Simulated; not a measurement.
# CoO2H2, PBE: a self-consistent calculation at fixed positions

Program: an electronic-structure code (development build), plane waves with its own PAW datasets. The cell is a crystal's, with a point defect. It was generated, and needn't be a real material.

## Input

Lengths are in Å, energies in eV and positions fractional. Keys for the starting density, mixing and convergence are left out.

```yaml
crystal:
  lattice:
    - [3.306737, -0.026341, 0.012041]
    - [-1.676181, 2.758118, -0.014277]
    - [0.017737, -0.014045, 4.729574]
  atoms:
    - { symbol: Co, position: [0.017791, 9.6e-05, 0.008342] }
    - { symbol: O, position: [0.340054, 0.680844, 0.210081] }
    - { symbol: O, position: [0.654247, 0.328007, 0.800433] }
    - { symbol: H, position: [0.333595, 0.672979, 0.45444] }
    - { symbol: H, position: [0.667797, 0.317373, 0.548762] }
kpoints:
  mp_grid: { grid: [6, 7, 4], shift: [0.5, 0.5, 0.0] }
magnetization:
  spin_polarized: false
scf:
  occupations: { method: fermi_dirac, width: 0.0503 }
  lower_state_search: "off"
hamiltonian:
  pseudopotentials: { kind: paw }
  xc: pbe
basis:
  ecutwfc: 420
```

## Result

- Free energy: -6290.0295 eV per cell, -1258.0059 eV per atom (its zero depends on the PAW datasets)
- Energy extrapolated to zero smearing: -6290.0111 eV per cell
- Valence electrons: 31
- k-points at the start of the run: 84
- Spin: not polarised

Electrons near each atom are the smooth valence density's integral over a sphere (radii in Å: Co 1.39, O 0.95, H 0.66). The spheres may overlap, only waves up to 11 Å⁻¹ are summed, and the values aren't ionic charges.

| Atom | Electrons |
|---|---|
| Co 1 | 16.58 |
| O 2 | 5.65 |
| O 3 | 5.62 |
| H 4 | 0.69 |
| H 5 | 0.65 |

Long-wave Fourier components of the smooth valence density, as the integral over the cell of the density times exp(-iG·r), in electrons:

| h k l | d, Å | Re | Im |
|---|---|---|---|
| 0 0 1 | 4.729 | 16.4 | -0.85 |
| 1 -1 0 | 2.853 | 7.34 | -1.53 |
| 1 0 0 | 2.812 | 6.94 | -1.43 |
| 0 1 0 | 2.745 | 7.89 | 0.08 |
| 1 -1 1 | 2.453 | 16.9 | -1.78 |
| 1 -1 -1 | 2.433 | 4.10 | -1.24 |
| 1 0 1 | 2.421 | 4.01 | -1.72 |
| 1 0 -1 | 2.414 | 16.4 | -0.41 |
| 0 1 -1 | 2.380 | 3.86 | 0.53 |
| 0 1 1 | 2.368 | 16.8 | -0.89 |
| 0 0 2 | 2.365 | 5.24 | -0.74 |
| 1 -1 2 | 1.829 | 12.7 | -1.97 |
| 1 0 2 | 1.813 | 8.78 | -1.90 |
| 1 -1 -2 | 1.812 | 8.65 | -0.09 |

This state isn't known to be the ground state. Spin polarisation was switched off, and a magnetic state may lie much lower.
